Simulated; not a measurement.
# TaN2F6, a composed functional: a self-consistent calculation at fixed positions

Program: an electronic-structure code (development build), plane waves with its own PAW datasets. The cell is a known structure type with other elements put in, at an estimated volume. It was generated, and needn't be a real material.

## Input

Lengths are in Å, energies in eV and positions fractional. Keys for the starting density, mixing and convergence are left out.

```yaml
crystal:
  lattice:
    - [3.03982, 5.26512, 0.0]
    - [-3.03982, 5.26512, 0.0]
    - [0.0, 0.0, 4.730294]
  atoms:
    - { symbol: Ta, position: [0.0, 0.0, 0.0] }
    - { symbol: "N", position: [0.6667, 0.6666, 0.703] }
    - { symbol: "N", position: [0.3333, 0.3334, 0.297] }
    - { symbol: F, position: [0.3126, 0.8437, 0.2324] }
    - { symbol: F, position: [0.8437, 0.3126, 0.2324] }
    - { symbol: F, position: [0.8437, 0.8437, 0.2324] }
    - { symbol: F, position: [0.1563, 0.1563, 0.7676] }
    - { symbol: F, position: [0.1563, 0.6874, 0.7676] }
    - { symbol: F, position: [0.6874, 0.1563, 0.7676] }
kpoints:
  mp_grid: { grid: [2, 2, 3], shift: [0, 0, 0] }
magnetization:
  spin_polarized: false
scf:
  occupations: { method: gaussian, width: 0.0565 }
hamiltonian:
  pseudopotentials: { kind: paw }
  xc: { preset: r2scan0, exx: 0.083 }
basis:
  ecutwfc: 500
```

## Result

The hybrid ran on the mesh above. Its free energy and density were then corrected to a 4×4×4 mesh, by adding the change that an r2SCAN run showed between the two meshes.

- Free energy: -15555.3647 eV per cell, -1728.3739 eV per atom (its zero depends on the PAW datasets)
- Valence electrons: 65
- k-points at the start of the run: 6
- Spin: not polarised

Electrons near each atom are the smooth valence density's integral over a sphere (radii in Å: Ta 1.40, N 1.02, F 0.96). The spheres may overlap, only waves up to 11 Å⁻¹ are summed, and the values aren't ionic charges.

| Atom | Electrons |
|---|---|
| Ta 1 | 11.42 |
| N 2 | 3.81 |
| N 3 | 3.81 |
| F 4 | 6.71 |
| F 5 | 6.71 |
| F 6 | 6.71 |
| F 7 | 6.71 |
| F 8 | 6.71 |
| F 9 | 6.71 |

Long-wave Fourier components of the smooth valence density, as its integral over the cell times exp(-iG·r), in electrons:

| h k l | d, Å | Re | Im |
|---|---|---|---|
| 0 1 0 | 5.265 | 15.0 | 0.00 |
| 1 0 0 | 5.265 | 15.0 | 0.00 |
| 1 1 0 | 5.265 | 15.0 | 0.00 |
| 0 0 1 | 4.730 | 10.9 | 0.00 |
| 0 1 1 | 3.519 | 12.3 | 0.00 |
| 0 1 -1 | 3.519 | 6.22 | 0.00 |
| 1 0 1 | 3.519 | 12.3 | 0.00 |
| 1 0 -1 | 3.519 | 6.20 | 0.00 |
| 1 1 1 | 3.519 | 6.20 | 0.00 |
| 1 1 -1 | 3.519 | 12.3 | 0.00 |
| 1 2 0 | 3.040 | 1.42 | 0.00 |
| 1 -1 0 | 3.040 | 1.42 | 0.00 |
| 2 1 0 | 3.040 | 1.37 | 0.00 |
| 0 2 0 | 2.633 | -12.0 | 0.00 |

This state isn't known to be the ground state.
